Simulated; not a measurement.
# NCH3, r2SCAN: a self-consistent calculation at fixed positions

Program: an electronic-structure code (development build), plane waves with its own PAW datasets. The system is an isolated atom, molecule or cluster in a periodic box.

## Input

Lengths are in Å, energies in eV and positions fractional. Keys for the starting density, mixing and convergence are left out.

```yaml
crystal:
  lattice:
    - [11.678153, 0.0, 0.0]
    - [0.0, 9.735989, 0.0]
    - [0.0, 0.0, 9.938158]
  atoms:
    - { symbol: "N", position: [0.542408387, 0.568577663, 0.436691069], spin: 1.0 }
    - { symbol: C, position: [0.455685661, 0.527669683, 0.535604528], spin: 1.0 }
    - { symbol: H, position: [0.624499283, 0.579769836, 0.484130685] }
    - { symbol: H, position: [0.471825234, 0.420230164, 0.563308931] }
    - { symbol: H, position: [0.375500717, 0.534552794, 0.507654116] }
kpoints:
  mp_grid: { grid: [1, 1, 1], shift: [0.0, 0.0, 0.0] }
magnetization:
  spin_polarized: true
scf:
  occupations: { method: fermi_dirac }
hamiltonian:
  pseudopotentials: { kind: paw }
  xc: r2scan
basis:
  ecutwfc: 500
```

## Result

- Free energy: -681.4038 eV per cell, -136.2808 eV per atom (its zero depends on the PAW datasets)
- Energy extrapolated to zero smearing: -681.4038 eV per cell
- Valence electrons: 12
- k-points at the start of the run: 1
- Spin: collinear
- Total spin moment of the cell: about 0.0 μB

Electrons near each atom are the smooth valence density's integral over a sphere (radii in Å: N 1.02, C 1.06, H 0.66). The spheres may overlap, only waves up to 11 Å⁻¹ are summed, and the values aren't ionic charges. The spin moments are the program's own, from other spheres that don't overlap.

| Atom | Electrons | Spin moment, μB |
|---|---|---|
| N 1 | 4.95 | 0.17 |
| C 2 | 4.39 | -0.10 |
| H 3 | 0.87 | -0.01 |
| H 4 | 0.86 | 0.02 |
| H 5 | 1.04 | 0.00 |

Long-wave Fourier components of the smooth valence density, as its integral over the cell times exp(-iG·r), in electrons:

| h k l | d, Å | Re | Im |
|---|---|---|---|
| 1 0 0 | 11.678 | -10.8 | 0.06 |
| 0 0 1 | 9.938 | -10.8 | -0.84 |
| 0 1 0 | 9.736 | -10.7 | 2.95 |
| 1 0 1 | 7.569 | 10.6 | 0.79 |
| 1 0 -1 | 7.569 | 8.84 | -0.77 |
| 1 1 0 | 7.478 | 9.04 | -2.54 |
| 1 -1 0 | 7.478 | 10.2 | 2.69 |
| 0 1 1 | 6.955 | 10.5 | -1.99 |
| 0 1 -1 | 6.955 | 8.79 | -3.30 |
| 1 1 1 | 5.975 | -9.78 | 1.85 |
| 1 1 -1 | 5.975 | -6.58 | 2.57 |
| 1 -1 1 | 5.975 | -9.12 | -3.33 |
| 1 -1 -1 | 5.975 | -9.21 | -1.61 |
| 2 0 0 | 5.839 | 7.82 | -0.17 |

This state isn't known to be the ground state.
